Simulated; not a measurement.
# Al2LuGe2, a composed functional: a self-consistent calculation at fixed positions

Program: an electronic-structure code (development build), plane waves with its own PAW datasets. The cell matches entry 1537026 of the Crystallography Open Database, at 0.990 times its volume per atom.

## Input

Lengths are in Å, energies in eV and positions fractional. Keys for the starting density, mixing and convergence are left out.

```yaml
crystal:
  lattice:
    - [4.145319, 0.0, 0.0]
    - [-2.07266, 3.589956, 0.0]
    - [0.0, 0.0, 6.591656]
  atoms:
    - { symbol: Al, position: [0.3333, 0.6667, 0.6415] }
    - { symbol: Al, position: [0.6667, 0.3333, 0.3585] }
    - { symbol: Lu, position: [0.0, 0.0, 0.0] }
    - { symbol: Ge, position: [0.3333, 0.6667, 0.25137] }
    - { symbol: Ge, position: [0.6667, 0.3333, 0.74863] }
kpoints:
  mp_grid: { grid: [5, 5, 3], shift: [0.0, 0.0, 0.5] }
magnetization:
  spin_polarized: false
scf:
  occupations: { method: cold, width: 0.192 }
  lower_state_search: "off"
hamiltonian:
  pseudopotentials: { kind: paw }
  xc: { exchange: r2scan, correlation: pbe }
basis:
  ecutwfc: 500
```

## Result

- Free energy: -24429.2523 eV per cell, -4885.8505 eV per atom (its zero depends on the PAW datasets)
- Energy extrapolated to zero smearing: -24429.2499 eV per cell
- Valence electrons: 59
- k-points at the start of the run: 24
- Spin: not polarised

Electrons near each atom are the smooth valence density's integral over a sphere (radii in Å: Al 1.40, Lu 1.40, Ge 1.40). The spheres may overlap, only waves up to 11 Å⁻¹ are summed, and the values aren't ionic charges.

| Atom | Electrons |
|---|---|
| Al 1 | 2.22 |
| Al 2 | 2.22 |
| Lu 3 | 22.81 |
| Ge 4 | 13.33 |
| Ge 5 | 13.33 |

Long-wave Fourier components of the smooth valence density, as its integral over the cell times exp(-iG·r), in electrons:

| h k l | d, Å | Re | Im |
|---|---|---|---|
| 0 0 1 | 6.592 | 19.8 | 0.00 |
| 0 1 0 | 3.590 | 7.22 | 0.00 |
| 1 0 0 | 3.590 | 7.22 | 0.00 |
| 1 -1 0 | 3.590 | 7.20 | 0.00 |
| 0 0 2 | 3.296 | -2.85 | 0.00 |
| 0 1 1 | 3.153 | 34.7 | 0.00 |
| 0 1 -1 | 3.153 | 1.49 | 0.00 |
| 1 0 1 | 3.153 | 1.49 | 0.00 |
| 1 0 -1 | 3.153 | 34.7 | 0.00 |
| 1 -1 1 | 3.153 | 34.7 | 0.00 |
| 1 -1 -1 | 3.153 | 1.50 | 0.00 |
| 0 1 2 | 2.428 | 23.2 | 0.00 |
| 0 1 -2 | 2.428 | 23.5 | 0.00 |
| 1 0 2 | 2.428 | 23.5 | 0.00 |

This state isn't known to be the ground state.
